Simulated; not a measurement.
# Cd8Ti4, r2SCAN: a self-consistent calculation at fixed positions

Program: an electronic-structure code (development build), plane waves with its own PAW datasets. The cell is a known structure type with other elements put in, then strained and with its atoms displaced. It was generated, and needn't be a real material.

## Input

Lengths are in Å, energies in eV and positions fractional. Keys for the starting density, mixing and convergence are left out.

```yaml
crystal:
  lattice:
    - [2.760873, 4.808566, 0.002769]
    - [-2.774955, 4.816696, 0.011287]
    - [-0.01381, 0.013157, 9.058908]
  atoms:
    - { symbol: Cd, position: [0.976475, 0.994535, 0.994071] }
    - { symbol: Cd, position: [0.026124, 0.991834, 0.499337] }
    - { symbol: Cd, position: [0.849711, 0.818549, 0.255174] }
    - { symbol: Cd, position: [0.186715, 0.631899, 0.739338] }
    - { symbol: Cd, position: [0.318753, 0.839316, 0.236363] }
    - { symbol: Cd, position: [0.172616, 0.180484, 0.747203] }
    - { symbol: Cd, position: [0.86165, 0.308853, 0.261573] }
    - { symbol: Cd, position: [0.653512, 0.174928, 0.736565] }
    - { symbol: Ti, position: [0.328475, 0.351839, 0.073387] }
    - { symbol: Ti, position: [0.668149, 0.658418, 0.568318] }
    - { symbol: Ti, position: [0.344072, 0.331424, 0.453791] }
    - { symbol: Ti, position: [0.676858, 0.640743, 0.921759] }
kpoints:
  mp_grid: { grid: [4, 4, 2], shift: [0.0, 0.5, 0.0] }
magnetization:
  spin_polarized: false
scf:
  occupations: { method: cold, width: 0.0463 }
  lower_state_search: "off"
hamiltonian:
  pseudopotentials: { kind: paw }
  xc: r2scan
basis:
  ecutwfc: 500
```

## Result

- Free energy: -76159.8561 eV per cell, -6346.6547 eV per atom (its zero depends on the PAW datasets)
- Energy extrapolated to zero smearing: -76159.8554 eV per cell
- Valence electrons: 208
- k-points at the start of the run: 16
- Spin: not polarised

Electrons near each atom are the smooth valence density's integral over a sphere (radii in Å: Cd 1.40, Ti 1.40). The spheres may overlap, only waves up to 11 Å⁻¹ are summed, and the values aren't ionic charges.

| Atom | Electrons |
|---|---|
| Cd 1 | 18.91 |
| Cd 2 | 18.99 |
| Cd 3 | 18.95 |
| Cd 4 | 19.02 |
| Cd 5 | 18.98 |
| Cd 6 | 19.00 |
| Cd 7 | 18.97 |
| Cd 8 | 19.02 |
| Ti 9 | 10.42 |
| Ti 10 | 10.47 |
| Ti 11 | 10.48 |
| Ti 12 | 10.43 |

Long-wave Fourier components of the smooth valence density, as its integral over the cell times exp(-iG·r), in electrons:

| h k l | d, Å | Re | Im |
|---|---|---|---|
| 0 0 1 | 9.059 | -4.62 | 2.42 |
| 1 1 0 | 4.813 | 30.5 | 3.64 |
| 0 1 0 | 4.805 | 25.3 | -3.14 |
| 1 0 0 | 4.793 | 33.0 | -5.09 |
| 0 0 2 | 4.529 | -40.6 | -5.19 |
| 1 1 1 | 4.255 | -16.1 | -2.26 |
| 0 1 1 | 4.252 | 18.2 | -4.28 |
| 1 1 -1 | 4.245 | 16.8 | 5.91 |
| 1 0 -1 | 4.238 | -13.6 | 11.0 |
| 0 1 -1 | 4.237 | -18.6 | 9.32 |
| 1 0 1 | 4.234 | 13.9 | -5.77 |
| 1 1 2 | 3.303 | 12.6 | 0.02 |
| 0 1 2 | 3.303 | 6.57 | 2.98 |
| 1 0 -2 | 3.294 | 9.84 | -2.03 |

This state isn't known to be the ground state.
